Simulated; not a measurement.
# Te3CuHf2, r2SCAN: a self-consistent calculation at fixed positions

Program: an electronic-structure code (development build), plane waves with its own PAW datasets. The cell is a known structure type with other elements put in, then strained and with its atoms displaced. It was generated, and needn't be a real material.

## Input

Lengths are in Å, energies in eV and positions fractional. Keys for the starting density, mixing and convergence are left out.

```yaml
crystal:
  lattice:
    - [4.166186, 0.03518, -0.038315]
    - [0.03518, 4.039771, 0.000444]
    - [-0.083973, 0.000973, 8.920667]
  atoms:
    - { symbol: Te, position: [0.476248, 0.508525, 0.986586] }
    - { symbol: Cu, position: [0.013207, 0.026797, 0.007342] }
    - { symbol: Hf, position: [0.991912, 0.56, 0.72894] }
    - { symbol: Hf, position: [0.488588, 0.953989, 0.266456] }
    - { symbol: Te, position: [0.053756, 0.547802, 0.373106] }
    - { symbol: Te, position: [0.56253, 0.012352, 0.621537] }
kpoints:
  mp_grid: { grid: [4, 5, 2], shift: [0.0, 0.5, 0.0] }
magnetization:
  spin_polarized: false
scf:
  occupations: { method: fermi_dirac }
  lower_state_search: "off"
hamiltonian:
  pseudopotentials: { kind: paw }
  xc: r2scan
basis:
  ecutwfc: 500
```

## Result

- Free energy: -59084.0516 eV per cell, -9847.3419 eV per atom (its zero depends on the PAW datasets)
- Energy extrapolated to zero smearing: -59083.9998 eV per cell
- Valence electrons: 119
- k-points at the start of the run: 22
- Spin: not polarised

Electrons near each atom are the smooth valence density's integral over a sphere (radii in Å: Te 1.40, Cu 1.40, Hf 1.40). The spheres may overlap, only waves up to 11 Å⁻¹ are summed, and the values aren't ionic charges.

| Atom | Electrons |
|---|---|
| Te 1 | 14.11 |
| Cu 2 | 18.32 |
| Hf 3 | 23.77 |
| Hf 4 | 23.79 |
| Te 5 | 14.27 |
| Te 6 | 14.25 |

Long-wave Fourier components of the smooth valence density, as its integral over the cell times exp(-iG·r), in electrons:

| h k l | d, Å | Re | Im |
|---|---|---|---|
| 0 0 1 | 8.919 | 6.27 | -0.04 |
| 0 0 2 | 4.460 | -12.1 | -0.66 |
| 1 0 0 | 4.165 | 5.03 | -2.94 |
| 0 1 0 | 4.039 | 5.64 | 13.8 |
| 1 0 -1 | 3.801 | 12.5 | -26.2 |
| 1 0 1 | 3.747 | -3.54 | 19.1 |
| 0 1 1 | 3.680 | 5.78 | -28.2 |
| 0 1 -1 | 3.679 | 3.35 | 17.7 |
| 1 0 -2 | 3.073 | -2.74 | -8.80 |
| 1 0 2 | 3.016 | 12.3 | 4.64 |
| 0 1 2 | 2.994 | 1.78 | -26.7 |
| 0 1 -2 | 2.993 | 8.12 | 0.56 |
| 0 0 3 | 2.973 | 48.1 | 1.48 |
| 1 1 0 | 2.925 | -24.5 | 6.27 |

This state isn't known to be the ground state.
